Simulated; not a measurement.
# O8Bi2Hg2, r2SCAN: a self-consistent calculation at fixed positions

Program: an electronic-structure code (development build), plane waves with its own PAW datasets. The cell is a known structure type with other elements put in, at an estimated volume. It was generated, and needn't be a real material.

## Input

Lengths are in Å, energies in eV and positions fractional. Keys for the starting density, mixing and convergence are left out.

```yaml
crystal:
  lattice:
    - [0.0, 6.409094, 0.0]
    - [5.970883, -3.204547, 0.0]
    - [2.067443, 0.0, -5.048471]
  atoms:
    - { symbol: O, position: [0.1888, 0.1964, 0.968] }
    - { symbol: O, position: [0.9924, 0.8036, 0.532] }
    - { symbol: O, position: [0.8112, 0.8036, 0.032] }
    - { symbol: O, position: [0.0076, 0.1964, 0.468] }
    - { symbol: O, position: [0.4782, 0.2282, 0.5312] }
    - { symbol: O, position: [0.25, 0.7718, 0.9688] }
    - { symbol: O, position: [0.5218, 0.7718, 0.4688] }
    - { symbol: O, position: [0.75, 0.2282, 0.0312] }
    - { symbol: Bi, position: [0.18801, 0.0, 0.75] }
    - { symbol: Bi, position: [0.81199, 0.0, 0.25] }
    - { symbol: Hg, position: [0.5, 0.5, 0.0] }
    - { symbol: Hg, position: [0.0, 0.5, 0.5] }
kpoints:
  mp_grid: { grid: [3, 3, 4], shift: [0.0, 0.5, 0.5] }
magnetization:
  spin_polarized: false
scf:
  occupations: { method: fermi_dirac, width: 0.0594 }
  lower_state_search: "off"
hamiltonian:
  pseudopotentials: { kind: paw }
  xc: r2scan
basis:
  ecutwfc: 500
```

## Result

- Free energy: -57006.1335 eV per cell, -4750.5111 eV per atom (its zero depends on the PAW datasets)
- Energy extrapolated to zero smearing: -57006.0376 eV per cell
- Valence electrons: 118
- k-points at the start of the run: 12
- Spin: not polarised

Electrons near each atom are the smooth valence density's integral over a sphere (radii in Å: O 0.95, Bi 1.40, Hg 1.40). The spheres may overlap, only waves up to 11 Å⁻¹ are summed, and the values aren't ionic charges.

| Atom | Electrons |
|---|---|
| O 1 | 5.65 |
| O 2 | 5.65 |
| O 3 | 5.65 |
| O 4 | 5.65 |
| O 5 | 5.65 |
| O 6 | 5.65 |
| O 7 | 5.65 |
| O 8 | 5.65 |
| Bi 9 | 13.70 |
| Bi 10 | 13.70 |
| Hg 11 | 18.35 |
| Hg 12 | 18.35 |

Long-wave Fourier components of the smooth valence density, as its integral over the cell times exp(-iG·r), in electrons:

| h k l | d, Å | Re | Im |
|---|---|---|---|
| 1 0 0 | 5.544 | 13.1 | 0.00 |
| 1 -1 0 | 5.544 | 13.1 | 0.00 |
| 1 0 1 | 4.146 | -3.85 | 0.00 |
| 1 -1 -1 | 4.146 | 3.85 | 0.00 |
| 1 0 -1 | 3.423 | -43.6 | 0.00 |
| 1 -1 1 | 3.423 | 43.6 | 0.00 |
| 1 1 1 | 3.219 | 41.6 | 0.00 |
| 1 -2 -1 | 3.219 | -41.6 | 0.00 |
| 2 -1 0 | 3.204 | -32.7 | 0.00 |
| 1 1 0 | 3.194 | 8.63 | 0.00 |
| 1 -2 0 | 3.194 | 8.63 | 0.00 |
| 2 0 0 | 2.772 | 15.2 | 0.00 |
| 2 -2 0 | 2.772 | 15.2 | 0.00 |
| 0 2 0 | 2.763 | 7.99 | 0.00 |

This state isn't known to be the ground state.
